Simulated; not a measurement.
# Au6Ge2Sr2, LDA: a self-consistent calculation at fixed positions

Program: an electronic-structure code (development build), plane waves with its own PAW datasets. The cell is a slab in vacuum. It was generated, and needn't be a real material.

## Input

Lengths are in Å, energies in eV and positions fractional. Keys for the starting density, mixing and convergence are left out.

```yaml
crystal:
  lattice:
    - [5.448384, 0.0, 0.0]
    - [-0.002642, 6.215193, 0.0]
    - [0.0, 0.0, 21.82655606]
  atoms:
    - { symbol: Au, position: [0.492942, 0.512002, 0.39098652] }
    - { symbol: Au, position: [0.49068, 0.00197, 0.38943386] }
    - { symbol: Au, position: [0.491548, 0.992272, 0.53021306] }
    - { symbol: Au, position: [0.483859, 0.515873, 0.53793776] }
    - { symbol: Au, position: [0.840991, 0.732646, 0.46849788] }
    - { symbol: Au, position: [0.198544, 0.226923, 0.6077556] }
    - { symbol: Ge, position: [0.237236, 0.761542, 0.45919453] }
    - { symbol: Ge, position: [0.723511, 0.256973, 0.60528516] }
    - { symbol: Sr, position: [0.00329, 0.25892, 0.46532572] }
    - { symbol: Sr, position: [0.992407, 0.741131, 0.61056614] }
kpoints:
  mp_grid: { grid: [4, 3, 1], shift: [0.5, 0.5, 0.0] }
magnetization:
  spin_polarized: false
scf:
  occupations: { method: methfessel_paxton, width: 0.0183 }
  lower_state_search: "off"
hamiltonian:
  pseudopotentials: { kind: paw }
  xc: lda
efield:
  axis: 3
  dipole_correction: true
basis:
  ecutwfc: 420
```

## Result

- Free energy: -92509.6845 eV per cell, -9250.9685 eV per atom (its zero depends on the PAW datasets)
- Energy extrapolated to zero smearing: -92509.6841 eV per cell
- Valence electrons: 162
- k-points at the start of the run: 6
- Spin: not polarised

Electrons near each atom are the smooth valence density's integral over a sphere (radii in Å: Au 1.40, Ge 1.40, Sr 1.40). The spheres may overlap, only waves up to 11 Å⁻¹ are summed, and the values aren't ionic charges.

| Atom | Electrons |
|---|---|
| Au 1 | 17.73 |
| Au 2 | 17.73 |
| Au 3 | 17.92 |
| Au 4 | 17.90 |
| Au 5 | 18.08 |
| Au 6 | 17.84 |
| Ge 7 | 13.48 |
| Ge 8 | 12.90 |
| Sr 9 | 7.98 |
| Sr 10 | 7.96 |

Long-wave Fourier components of the smooth valence density, as its integral over the cell times exp(-iG·r), in electrons:

| h k l | d, Å | Re | Im |
|---|---|---|---|
| 0 0 1 | 21.827 | -140 | 1.24 |
| 0 0 2 | 10.913 | 86.0 | -1.78 |
| 0 0 3 | 7.276 | -24.5 | 1.35 |
| 0 1 0 | 6.215 | 0.20 | 3.30 |
| 0 1 1 | 5.978 | 18.2 | -6.87 |
| 0 1 -1 | 5.978 | -18.1 | -7.26 |
| 0 0 4 | 5.457 | -18.9 | -0.08 |
| 1 0 0 | 5.448 | -37.2 | -5.85 |
| 0 1 2 | 5.401 | -30.0 | 15.9 |
| 0 1 -2 | 5.401 | 28.9 | 16.5 |
| 1 0 1 | 5.286 | 32.5 | 21.1 |
| 1 0 -1 | 5.286 | 30.5 | -12.2 |
| 1 0 2 | 4.875 | -18.8 | -21.9 |
| 1 0 -2 | 4.875 | -15.9 | 19.8 |

This state isn't known to be the ground state.
